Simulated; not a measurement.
# Ta6Al2C4, r2SCAN with spin-orbit coupling: a self-consistent calculation at fixed positions

Program: an electronic-structure code (development build), plane waves with its own PAW datasets. The cell is strained, with displaced atoms. It was generated, and needn't be a real material.

## Input

Lengths are in Å, energies in eV and positions fractional. Keys for the starting density, mixing and convergence are left out.

```yaml
crystal:
  lattice:
    - [1.565929, 2.639612, 0.010207]
    - [-1.548747, 2.629692, 0.040052]
    - [-0.184825, 0.179696, 18.446899]
  atoms:
    - { symbol: Ta, position: [0.355572, 0.382049, 0.128806] }
    - { symbol: Ta, position: [0.673622, 0.66258, 0.630594] }
    - { symbol: Ta, position: [0.360079, 0.345099, 0.371369] }
    - { symbol: Ta, position: [0.664555, 0.68731, 0.857756] }
    - { symbol: Ta, position: [0.994863, 0.973109, 0.494111] }
    - { symbol: Ta, position: [0.028791, 0.982887, 0.996136] }
    - { symbol: Al, position: [0.999408, 0.004053, 0.748338] }
    - { symbol: Al, position: [0.049278, 0.987751, 0.250957] }
    - { symbol: C, position: [0.653945, 0.676965, 0.063298] }
    - { symbol: C, position: [0.295074, 0.380765, 0.566298] }
    - { symbol: C, position: [0.654526, 0.70417, 0.432483] }
    - { symbol: C, position: [0.346523, 0.279969, 0.935453] }
kpoints:
  mp_grid: { grid: [7, 7, 1], shift: [0.0, 0.0, 0.5] }
magnetization:
  noncollinear: true
  spin_orbit: true
scf:
  occupations: { method: fermi_dirac, width: 0.016 }
hamiltonian:
  pseudopotentials: { kind: paw_fr }
  xc: r2scan
basis:
  ecutwfc: 500
```

## Result

- Free energy: -61614.8485 eV per cell, -5134.5707 eV per atom (its zero depends on the PAW datasets)
- Energy extrapolated to zero smearing: -61614.8476 eV per cell
- Valence electrons: 100
- k-points at the start of the run: 25
- Spin: spinor wavefunctions, with every site's spin moment under 0.01 μB

Electrons near each atom are the smooth valence density's integral over a sphere (radii in Å: Ta 1.40, Al 1.40, C 1.06). The spheres may overlap, only waves up to 11 Å⁻¹ are summed, and the values aren't ionic charges.

| Atom | Electrons |
|---|---|
| Ta 1 | 11.65 |
| Ta 2 | 11.62 |
| Ta 3 | 11.78 |
| Ta 4 | 11.44 |
| Ta 5 | 12.08 |
| Ta 6 | 12.06 |
| Al 7 | 2.40 |
| Al 8 | 2.19 |
| C 9 | 4.33 |
| C 10 | 4.26 |
| C 11 | 4.47 |
| C 12 | 4.26 |

Long-wave Fourier components of the smooth valence density, as the integral over the cell of the density times exp(-iG·r), in electrons:

| h k l | d, Å | Re | Im |
|---|---|---|---|
| 0 0 1 | 18.442 | -0.70 | 0.66 |
| 0 0 2 | 9.221 | 24.5 | 1.28 |
| 0 0 3 | 6.147 | -0.80 | -3.04 |
| 0 0 4 | 4.610 | -16.1 | -0.29 |
| 0 0 5 | 3.688 | 3.23 | -2.29 |
| 0 0 6 | 3.074 | 11.9 | 3.57 |
| 1 0 0 | 2.689 | -4.99 | -0.19 |
| 0 1 0 | 2.673 | -4.14 | 3.59 |
| 1 0 -1 | 2.663 | 10.3 | -2.59 |
| 1 0 1 | 2.658 | -11.5 | -0.22 |
| 0 1 1 | 2.655 | -9.81 | 0.78 |
| 0 1 -1 | 2.635 | 11.3 | -1.73 |
| 0 0 7 | 2.635 | 1.09 | 3.01 |
| 1 1 0 | 2.634 | -1.30 | 2.27 |

This state isn't known to be the ground state.
